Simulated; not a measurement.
# Gd2Se8Cs2, a composed functional: a self-consistent calculation at fixed positions

Program: an electronic-structure code (development build), plane waves with its own PAW datasets. The cell is a known structure type with other elements put in, then strained and with its atoms displaced. It was generated, and needn't be a real material.

## Input

Lengths are in Å, energies in eV and positions fractional. Keys for the starting density, mixing and convergence are left out.

```yaml
crystal:
  lattice:
    - [6.549375, 0.036169, -0.08761]
    - [0.036169, 6.575323, -0.052711]
    - [-0.120024, -0.072213, 8.704144]
  atoms:
    - { symbol: Gd, position: [0.242348, 0.252725, 0.494272] }
    - { symbol: Gd, position: [0.756817, 0.762571, 0.513854] }
    - { symbol: Se, position: [0.605954, 0.09969, 0.306786] }
    - { symbol: Se, position: [0.396141, 0.595137, 0.316305] }
    - { symbol: Se, position: [0.895066, 0.396634, 0.303315] }
    - { symbol: Se, position: [0.113691, 0.88507, 0.294536] }
    - { symbol: Se, position: [0.594783, 0.40339, 0.689095] }
    - { symbol: Se, position: [0.388556, 0.905898, 0.697088] }
    - { symbol: Se, position: [0.897282, 0.092393, 0.690323] }
    - { symbol: Se, position: [0.101293, 0.617529, 0.689985] }
    - { symbol: Cs, position: [0.259341, 0.255075, 0.005875] }
    - { symbol: Cs, position: [0.753818, 0.763961, 0.992221] }
kpoints:
  mp_grid: { grid: [3, 3, 2], shift: [0.0, 0.5, 0.5] }
magnetization:
  spin_polarized: false
scf:
  occupations: { method: gaussian, width: 0.239 }
  lower_state_search: standard
hamiltonian:
  pseudopotentials: { kind: paw }
  xc: { exchange: r2scan, correlation: pbe }
basis:
  ecutwfc: 500
```

## Result

- Free energy: -73880.1246 eV per cell, -6156.6771 eV per atom (its zero depends on the PAW datasets)
- Energy extrapolated to zero smearing: -73880.0001 eV per cell
- Valence electrons: 182
- k-points at the start of the run: 9
- Spin: not polarised

Electrons near each atom are the smooth valence density's integral over a sphere (radii in Å: Gd 1.40, Se 1.40, Cs 1.40). The spheres may overlap, only waves up to 11 Å⁻¹ are summed, and the values aren't ionic charges.

| Atom | Electrons |
|---|---|
| Gd 1 | 15.68 |
| Gd 2 | 15.71 |
| Se 3 | 14.89 |
| Se 4 | 14.90 |
| Se 5 | 14.87 |
| Se 6 | 14.89 |
| Se 7 | 14.86 |
| Se 8 | 14.89 |
| Se 9 | 14.90 |
| Se 10 | 14.92 |
| Cs 11 | 6.72 |
| Cs 12 | 6.72 |

Long-wave Fourier components of the smooth valence density, as its integral over the cell times exp(-iG·r), in electrons:

| h k l | d, Å | Re | Im |
|---|---|---|---|
| 0 0 1 | 8.701 | -60.1 | 0.56 |
| 0 1 0 | 6.574 | 1.98 | 2.03 |
| 1 0 0 | 6.547 | 0.81 | -1.55 |
| 1 0 -1 | 5.301 | 1.40 | 0.23 |
| 0 1 -1 | 5.287 | 4.40 | -2.35 |
| 0 1 1 | 5.205 | -2.51 | 1.86 |
| 1 0 1 | 5.165 | -1.71 | 0.08 |
| 1 1 0 | 4.664 | 1.79 | 4.44 |
| 1 -1 0 | 4.615 | 0.28 | -1.31 |
| 0 0 2 | 4.351 | -42.4 | -2.94 |
| 1 1 -1 | 4.164 | 2.88 | -1.60 |
| 1 -1 -1 | 4.090 | -5.75 | -5.63 |
| 1 -1 1 | 4.064 | -2.49 | 2.18 |
| 1 1 1 | 4.059 | 1.90 | -1.88 |

This state isn't known to be the ground state.
